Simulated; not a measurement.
# SrSnAg2S4, r2SCAN: a self-consistent calculation at fixed positions

Program: an electronic-structure code (development build), plane waves with its own PAW datasets. The cell is a known structure type with other elements put in, then strained and with its atoms displaced. It was generated, and needn't be a real material.

## Input

Lengths are in Å, energies in eV and positions fractional. Keys for the starting density, mixing and convergence are left out.

```yaml
crystal:
  lattice:
    - [-3.534132, 3.983952, 3.423888]
    - [3.480036, -3.968, 3.348746]
    - [3.579167, 4.007542, -3.404997]
  atoms:
    - { symbol: Sr, position: [0.94287, 0.9754, 0.98146] }
    - { symbol: Sn, position: [0.582367, 0.082135, 0.568335] }
    - { symbol: Ag, position: [0.207761, 0.517704, 0.681025] }
    - { symbol: Ag, position: [0.836765, 0.503765, 0.291344] }
    - { symbol: S, position: [0.533002, 0.422241, 0.528273] }
    - { symbol: S, position: [0.827846, 0.958732, 0.4818] }
    - { symbol: S, position: [0.511621, 0.004654, 0.884158] }
    - { symbol: S, position: [0.07152, 0.602883, 0.146442] }
kpoints:
  mp_grid: { grid: [4, 4, 4], shift: [0.5, 0.5, 0.0] }
magnetization:
  spin_polarized: false
scf:
  occupations: { method: gaussian, width: 0.0171 }
  lower_state_search: "off"
hamiltonian:
  pseudopotentials: { kind: paw }
  xc: r2scan
basis:
  ecutwfc: 500
```

## Result

- Free energy: -28427.7645 eV per cell, -3553.4706 eV per atom (its zero depends on the PAW datasets)
- Energy extrapolated to zero smearing: -28427.7645 eV per cell
- Valence electrons: 86
- k-points at the start of the run: 32
- Spin: not polarised

Electrons near each atom are the smooth valence density's integral over a sphere (radii in Å: Sr 1.40, Sn 1.40, Ag 1.40, S 1.32). The spheres may overlap, only waves up to 11 Å⁻¹ are summed, and the values aren't ionic charges.

| Atom | Electrons |
|---|---|
| Sr 1 | 7.99 |
| Sn 2 | 12.61 |
| Ag 3 | 18.00 |
| Ag 4 | 18.61 |
| S 5 | 5.39 |
| S 6 | 5.62 |
| S 7 | 5.54 |
| S 8 | 5.95 |

Long-wave Fourier components of the smooth valence density, as its integral over the cell times exp(-iG·r), in electrons:

| h k l | d, Å | Re | Im |
|---|---|---|---|
| 0 0 1 | 5.320 | -17.0 | 4.26 |
| 1 -1 0 | 5.261 | -20.9 | 2.30 |
| 1 0 0 | 5.179 | 7.04 | 9.57 |
| 0 1 -1 | 5.154 | 6.26 | -2.90 |
| 1 0 -1 | 4.926 | -10.7 | 9.43 |
| 0 1 0 | 4.848 | -14.4 | -0.46 |
| 1 -1 1 | 3.995 | -16.7 | -2.49 |
| 1 -1 -1 | 3.529 | 31.8 | -1.41 |
| 1 1 -1 | 3.386 | 29.0 | -12.4 |
| 0 1 -2 | 3.110 | 31.3 | -9.78 |
| 1 0 1 | 3.100 | 27.7 | -13.7 |
| 2 -1 0 | 3.096 | 25.0 | 0.19 |
| 1 -2 1 | 3.066 | 28.8 | -3.64 |
| 1 0 -2 | 2.939 | 3.30 | 2.48 |

This state isn't known to be the ground state.
